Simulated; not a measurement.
# Zr2K4B4O11F, PBE: a self-consistent calculation at fixed positions

Program: an electronic-structure code (development build), plane waves with its own PAW datasets. The cell is a crystal's, with a point defect. It was generated, and needn't be a real material.

## Input

Lengths are in Å, energies in eV and positions fractional. Keys for the starting density, mixing and convergence are left out.

```yaml
crystal:
  lattice:
    - [7.991664, 4.623261, 0.031885]
    - [-2.616564, 4.541294, 0.057862]
    - [-0.038018, -2.97563, 5.643376]
  atoms:
    - { symbol: Zr, position: [0.006518, 0.985913, 0.982304] }
    - { symbol: Zr, position: [0.489461, 0.519697, 0.023147] }
    - { symbol: K, position: [0.100396, 0.282238, 0.620863] }
    - { symbol: K, position: [0.585965, 0.781916, 0.614338] }
    - { symbol: K, position: [0.390136, 0.161426, 0.332744] }
    - { symbol: K, position: [0.896825, 0.680384, 0.380639] }
    - { symbol: B, position: [0.207239, 0.628502, 0.238487] }
    - { symbol: B, position: [0.699294, 0.111792, 0.207797] }
    - { symbol: B, position: [0.311038, 0.892291, 0.803449] }
    - { symbol: B, position: [0.803959, 0.407104, 0.799191] }
    - { symbol: O, position: [0.133112, 0.376908, 0.189903] }
    - { symbol: F, position: [0.62518, 0.873945, 0.208498] }
    - { symbol: O, position: [0.374253, 0.626264, 0.266544] }
    - { symbol: O, position: [0.868798, 0.056287, 0.199502] }
    - { symbol: O, position: [0.130232, 0.851357, 0.228745] }
    - { symbol: O, position: [0.639252, 0.30534, 0.196736] }
    - { symbol: O, position: [0.153348, 0.883798, 0.791927] }
    - { symbol: O, position: [0.662948, 0.407865, 0.810639] }
    - { symbol: O, position: [0.368829, 0.086908, 0.775396] }
    - { symbol: O, position: [0.880491, 0.592754, 0.786752] }
    - { symbol: O, position: [0.376188, 0.662654, 0.788606] }
    - { symbol: O, position: [0.859782, 0.176138, 0.758541] }
kpoints:
  mp_grid: { grid: [2, 4, 3], shift: [0.5, 0.0, 0.0] }
magnetization:
  spin_polarized: false
scf:
  occupations: { method: fermi_dirac }
  lower_state_search: "off"
hamiltonian:
  pseudopotentials: { kind: paw }
  xc: pbe
total_charge: -1
basis:
  ecutwfc: 420
```

## Result

- Free energy: -22201.6953 eV per cell, -1009.1680 eV per atom (its zero depends on the PAW datasets)
- Energy extrapolated to zero smearing: -22201.5689 eV per cell
- Valence electrons: 146
- k-points at the start of the run: 12
- Spin: not polarised

Electrons near each atom are the smooth valence density's integral over a sphere (radii in Å: Zr 1.40, K 1.40, B 1.15, O 0.95, F 0.96). The spheres may overlap, only waves up to 11 Å⁻¹ are summed, and the values aren't ionic charges.

| Atom | Electrons |
|---|---|
| Zr 1 | 10.60 |
| Zr 2 | 10.68 |
| K 3 | 7.92 |
| K 4 | 7.95 |
| K 5 | 7.94 |
| K 6 | 7.90 |
| B 7 | 4.88 |
| B 8 | 5.56 |
| B 9 | 6.04 |
| B 10 | 6.83 |
| O 11 | 5.90 |
| F 12 | 6.90 |
| O 13 | 5.87 |
| O 14 | 5.77 |
| O 15 | 5.92 |
| O 16 | 6.09 |
| O 17 | 5.91 |
| O 18 | 5.93 |
| O 19 | 6.00 |
| O 20 | 6.05 |
| O 21 | 5.99 |
| O 22 | 5.99 |

Long-wave Fourier components of the smooth valence density, as its integral over the cell times exp(-iG·r), in electrons:

| h k l | d, Å | Re | Im |
|---|---|---|---|
| 1 0 0 | 8.927 | -0.99 | -0.90 |
| 0 0 1 | 5.676 | 16.0 | -2.25 |
| 1 0 -1 | 5.463 | -0.27 | -3.21 |
| 0 1 0 | 4.799 | 3.11 | 4.95 |
| 0 1 -1 | 4.718 | -0.81 | 1.29 |
| 2 0 0 | 4.463 | 11.1 | 1.76 |
| 1 -1 0 | 4.417 | 9.22 | 0.50 |
| 1 1 -1 | 4.380 | 3.77 | -0.20 |
| 1 0 1 | 4.317 | -1.09 | 4.98 |
| 1 1 0 | 4.059 | 16.2 | -7.58 |
| 2 0 -1 | 4.046 | 15.0 | -0.74 |
| 1 -1 1 | 3.990 | 15.2 | -5.91 |
| 2 -1 0 | 3.447 | 1.74 | -6.67 |
| 2 1 -1 | 3.442 | 1.11 | -0.98 |

This state isn't known to be the ground state.
